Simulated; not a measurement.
# Mn2As4Pr2, a composed functional: a self-consistent calculation at fixed positions

Program: an electronic-structure code (development build), plane waves with its own PAW datasets. The cell is a known structure type with other elements put in, then strained and with its atoms displaced. It was generated, and needn't be a real material.

## Input

Lengths are in Å, energies in eV and positions fractional. Keys for the starting density, mixing and convergence are left out.

```yaml
crystal:
  lattice:
    - [0.006429, 4.143074, 0.065225]
    - [4.141792, 0.006429, -0.012132]
    - [2.106705, 1.899522, -11.220228]
  atoms:
    - { symbol: Mn, position: [0.831394, 0.250381, 0.506253] }
    - { symbol: Mn, position: [0.19289, 0.759078, 0.50776] }
    - { symbol: As, position: [0.480963, 0.993539, 0.003786] }
    - { symbol: As, position: [0.061468, 0.450557, 0.998022] }
    - { symbol: As, position: [0.340925, 0.309511, 0.362173] }
    - { symbol: As, position: [0.632406, 0.763605, 0.646627] }
    - { symbol: Pr, position: [0.122504, 0.086053, 0.783416] }
    - { symbol: Pr, position: [0.930749, 0.869329, 0.239281] }
kpoints:
  mp_grid: { grid: [5, 5, 2], shift: [0.5, 0.0, 0.0] }
magnetization:
  spin_polarized: false
scf:
  occupations: { method: fermi_dirac, width: 0.0766 }
  lower_state_search: "off"
hamiltonian:
  pseudopotentials: { kind: paw }
  xc: { exchange: { rpbe: 0.46, rpw86: 0.54 }, correlation: lyp }
basis:
  ecutwfc: 420
```

## Result

- Free energy: -41266.1556 eV per cell, -5158.2695 eV per atom (its zero depends on the PAW datasets)
- Energy extrapolated to zero smearing: -41265.8163 eV per cell
- Valence electrons: 116
- k-points at the start of the run: 26
- Spin: not polarised

Electrons near each atom are the smooth valence density's integral over a sphere (radii in Å: Mn 1.40, As 1.40, Pr 1.40). The spheres may overlap, only waves up to 11 Å⁻¹ are summed, and the values aren't ionic charges.

| Atom | Electrons |
|---|---|
| Mn 1 | 14.43 |
| Mn 2 | 14.37 |
| As 3 | 13.97 |
| As 4 | 13.97 |
| As 5 | 14.16 |
| As 6 | 14.19 |
| Pr 7 | 10.38 |
| Pr 8 | 10.35 |

Long-wave Fourier components of the smooth valence density, as its integral over the cell times exp(-iG·r), in electrons:

| h k l | d, Å | Re | Im |
|---|---|---|---|
| 0 0 1 | 11.242 | -14.9 | 1.39 |
| 0 0 2 | 5.621 | 28.6 | 0.37 |
| 1 0 0 | 4.096 | 7.85 | -10.1 |
| 0 1 1 | 4.077 | -4.44 | 1.44 |
| 0 1 0 | 4.069 | 10.0 | -0.66 |
| 1 0 1 | 4.051 | -6.24 | -7.08 |
| 0 0 3 | 3.748 | 14.3 | 2.25 |
| 1 0 -1 | 3.674 | 5.45 | -2.54 |
| 0 1 2 | 3.634 | 14.9 | -10.2 |
| 0 1 -1 | 3.616 | 11.9 | -8.08 |
| 1 0 2 | 3.578 | 20.6 | -2.95 |
| 1 0 -2 | 3.095 | -15.6 | -7.24 |
| 0 1 3 | 3.055 | -21.4 | 0.68 |
| 0 1 -2 | 3.038 | -28.0 | -1.59 |

This state isn't known to be the ground state.
